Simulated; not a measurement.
# Ni2Cl2, PBE: a self-consistent calculation at fixed positions

Program: an electronic-structure code (development build), plane waves with its own PAW datasets. The cell is a known structure type with other elements put in, at an estimated volume, with no exact symmetry. It was generated, and needn't be a real material.

## Input

Lengths are in Å, energies in eV and positions fractional. Keys for the starting density, mixing and convergence are left out.

```yaml
crystal:
  lattice:
    - [3.530718, 0.0061, 0.004271]
    - [-1.754021, 1.01654, 7.906796]
    - [1.760076, -3.054305, 0.001953]
  atoms:
    - { symbol: Ni, position: [0.191149, 0.655873, 0.207935], spin: 1.3, spin_axis: [0.45638, 0.85932, -0.23086] }
    - { symbol: Ni, position: [0.787297, 0.340925, 0.767999], spin: 1.3, spin_axis: [0.58693, 0.80959, -0.00808] }
    - { symbol: Cl, position: [0.392256, 0.162576, 0.421397] }
    - { symbol: Cl, position: [0.632404, 0.847816, 0.619665] }
kpoints:
  mp_grid: { grid: [6, 3, 6], shift: [0.0, 0.0, 0.5] }
magnetization:
  noncollinear: true
  spin_orbit: false
scf:
  occupations: { method: fermi_dirac }
hamiltonian:
  pseudopotentials: { kind: paw }
  xc: pbe
basis:
  ecutwfc: 420
```

## Result

The moments were held by a constraint that the input above leaves out: spin_locking {"lock_directions": true}.

- Free energy: -13837.5047 eV per cell, -3459.3762 eV per atom (its zero depends on the PAW datasets)
- Energy extrapolated to zero smearing: -13837.4354 eV per cell
- Valence electrons: 50
- k-points at the start of the run: 54
- Spin: spinor wavefunctions
- Total spin moment of the cell: about (1.2, 2.0, -0.3) μB

Electrons near each atom are the smooth valence density's integral over a sphere (radii in Å: Ni 1.38, Cl 1.28). The spheres may overlap, only waves up to 11 Å⁻¹ are summed, and the values aren't ionic charges. The spin moments are the program's own, under a smooth weight round each atom that overlaps its neighbours', so an atom can show some of a neighbour's spin and they needn't add up to the total.

| Atom | Electrons | Spin moment (x, y, z), μB |
|---|---|---|
| Ni 1 | 16.94 | 0.49, 0.93, -0.25 |
| Ni 2 | 17.01 | 0.63, 0.87, -0.01 |
| Cl 3 | 6.17 | 0.07, 0.10, 0.00 |
| Cl 4 | 6.14 | 0.05, 0.10, -0.03 |

Long-wave Fourier components of the smooth valence density, as its integral over the cell times exp(-iG·r), in electrons:

| h k l | d, Å | Re | Im |
|---|---|---|---|
| 0 1 0 | 7.909 | -11.8 | -0.41 |
| 0 2 0 | 3.954 | -15.6 | 0.03 |
| 1 0 0 | 3.038 | 2.94 | 0.96 |
| 0 0 1 | 3.032 | -0.61 | 1.14 |
| 1 -1 1 | 3.027 | -2.52 | 1.20 |
| 1 -1 0 | 2.963 | -24.6 | -1.55 |
| 0 1 -1 | 2.961 | -24.4 | 1.65 |
| 1 0 1 | 2.958 | -22.1 | -3.66 |
| 1 1 0 | 2.723 | 10.5 | 1.92 |
| 0 1 1 | 2.717 | 13.0 | 2.49 |
| 1 -2 1 | 2.712 | 14.3 | 3.32 |
| 0 3 0 | 2.636 | 19.3 | 1.31 |
| 1 -2 0 | 2.570 | 23.8 | 0.84 |
| 0 2 -1 | 2.570 | 25.2 | -0.86 |
